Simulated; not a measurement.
# AuCrS2, a composed functional: a self-consistent calculation at fixed positions

Program: an electronic-structure code (development build), plane waves with its own PAW datasets. The cell is strained, with displaced atoms. It was generated, and needn't be a real material.

## Input

Lengths are in Å, energies in eV and positions fractional. Keys for the starting density, mixing and convergence are left out.

```yaml
crystal:
  lattice:
    - [1.780595, 3.078297, -0.000769]
    - [-1.751203, 3.061327, -0.006879]
    - [-1.748448, 1.005711, 7.278112]
  atoms:
    - { symbol: Au, position: [0.813587, 0.352386, 0.49715] }
    - { symbol: Cr, position: [0.373086, 0.410521, 0.998656], spin: 3.0 }
    - { symbol: S, position: [0.916796, 0.17496, 0.812589] }
    - { symbol: S, position: [0.642281, 0.575645, 0.190192] }
kpoints:
  mp_grid: { grid: [4, 4, 2], shift: [0, 0, 0] }
magnetization:
  spin_polarized: true
scf:
  occupations: { method: fermi_dirac }
hamiltonian:
  pseudopotentials: { kind: paw }
  xc:
    exchange: pbe
    correlation: pbe
    exx: [{ coeff: 0.297, omega: 0.571 }, { coeff: 0.074 }]
basis:
  ecutwfc: 420
```

## Result

The hybrid ran on the mesh above. Its free energy and density were then corrected to a 6×6×3 mesh, by adding the change that a PBE run showed between the two meshes.

- Free energy: -18335.6350 eV per cell, -4583.9088 eV per atom (its zero depends on the PAW datasets)
- Valence electrons: 45
- k-points at the start of the run: 20
- Spin: collinear
- Total spin moment of the cell: about 3.0 μB

Electrons near each atom are the smooth valence density's integral over a sphere (radii in Å: Au 1.40, Cr 1.40, S 1.32). The spheres may overlap, only waves up to 11 Å⁻¹ are summed, and the values aren't ionic charges. The spin moments are the program's own, from other spheres that don't overlap.

| Atom | Electrons | Spin moment, μB |
|---|---|---|
| Au 1 | 17.94 | -0.01 |
| Cr 2 | 13.45 | 2.56 |
| S 3 | 5.54 | -0.07 |
| S 4 | 5.67 | -0.04 |

Long-wave Fourier components of the smooth valence density, as its integral over the cell times exp(-iG·r), in electrons:

| h k l | d, Å | Re | Im |
|---|---|---|---|
| 0 0 1 | 7.282 | -0.61 | -0.24 |
| 0 0 2 | 3.641 | 19.0 | 0.75 |
| 1 0 0 | 3.045 | -1.34 | 7.62 |
| 1 1 0 | 3.041 | 10.8 | -5.13 |
| 0 1 1 | 3.018 | 1.89 | 7.32 |
| 1 0 -1 | 2.958 | -11.6 | -19.4 |
| 1 1 1 | 2.953 | -4.15 | 18.8 |
| 0 1 0 | 2.940 | -15.8 | -15.1 |
| 1 0 1 | 2.681 | -9.15 | -12.0 |
| 1 1 -1 | 2.679 | -1.45 | 15.1 |
| 0 1 2 | 2.657 | -10.5 | -10.7 |
| 1 0 -2 | 2.512 | -2.33 | -0.40 |
| 1 1 2 | 2.509 | 5.02 | 2.45 |
| 0 1 -1 | 2.505 | -3.47 | 0.88 |

This state isn't known to be the ground state.
